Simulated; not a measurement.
# LuS2Cs, PBE: a self-consistent calculation at fixed positions

Program: an electronic-structure code (development build), plane waves with its own PAW datasets. The cell is a known structure type with other elements put in, at an estimated volume. It was generated, and needn't be a real material.

## Input

Lengths are in Å, energies in eV and positions fractional. Keys for the starting density, mixing and convergence are left out.

```yaml
crystal:
  lattice:
    - [2.020022, 3.498774, 0.0]
    - [-2.020022, 3.498774, 0.0]
    - [0.0, -2.332516, 7.706221]
  atoms:
    - { symbol: Lu, position: [0.5, 0.5, 0.5] }
    - { symbol: S, position: [0.2303, 0.2303, 0.6909] }
    - { symbol: S, position: [0.7697, 0.7697, 0.3091] }
    - { symbol: Cs, position: [0.0, 0.0, 0.0] }
kpoints:
  mp_grid: { grid: [5, 5, 3], shift: [0.0, 0.0, 0.5] }
magnetization:
  spin_polarized: false
scf:
  occupations: { method: fermi_dirac }
  lower_state_search: "off"
hamiltonian:
  pseudopotentials: { kind: paw }
  xc: pbe
basis:
  ecutwfc: 420
```

## Result

- Free energy: -22214.3929 eV per cell, -5553.5982 eV per atom (its zero depends on the PAW datasets)
- Energy extrapolated to zero smearing: -22214.3929 eV per cell
- Valence electrons: 46
- k-points at the start of the run: 24
- Spin: not polarised

Electrons near each atom are the smooth valence density's integral over a sphere (radii in Å: Lu 1.40, S 1.32, Cs 1.40). The spheres may overlap, only waves up to 11 Å⁻¹ are summed, and the values aren't ionic charges.

| Atom | Electrons |
|---|---|
| Lu 1 | 22.76 |
| S 2 | 5.39 |
| S 3 | 5.39 |
| Cs 4 | 6.74 |

Long-wave Fourier components of the smooth valence density, as its integral over the cell times exp(-iG·r), in electrons:

| h k l | d, Å | Re | Im |
|---|---|---|---|
| 0 0 1 | 7.706 | -19.7 | 0.00 |
| 0 0 2 | 3.853 | 18.2 | 0.00 |
| 1 0 0 | 3.459 | -13.7 | 0.00 |
| 0 1 0 | 3.459 | -13.7 | 0.00 |
| 1 1 -1 | 3.459 | -13.7 | 0.00 |
| 1 0 -1 | 3.349 | 15.6 | 0.00 |
| 0 1 -1 | 3.349 | 15.6 | 0.00 |
| 1 1 0 | 3.349 | 15.6 | 0.00 |
| 0 1 1 | 2.993 | 24.9 | 0.00 |
| 1 0 1 | 2.993 | 24.9 | 0.00 |
| 1 1 -2 | 2.993 | 24.9 | 0.00 |
| 0 1 -2 | 2.790 | -11.2 | 0.00 |
| 1 0 -2 | 2.790 | -11.2 | 0.00 |
| 1 1 1 | 2.790 | -11.2 | 0.00 |

This state isn't known to be the ground state.
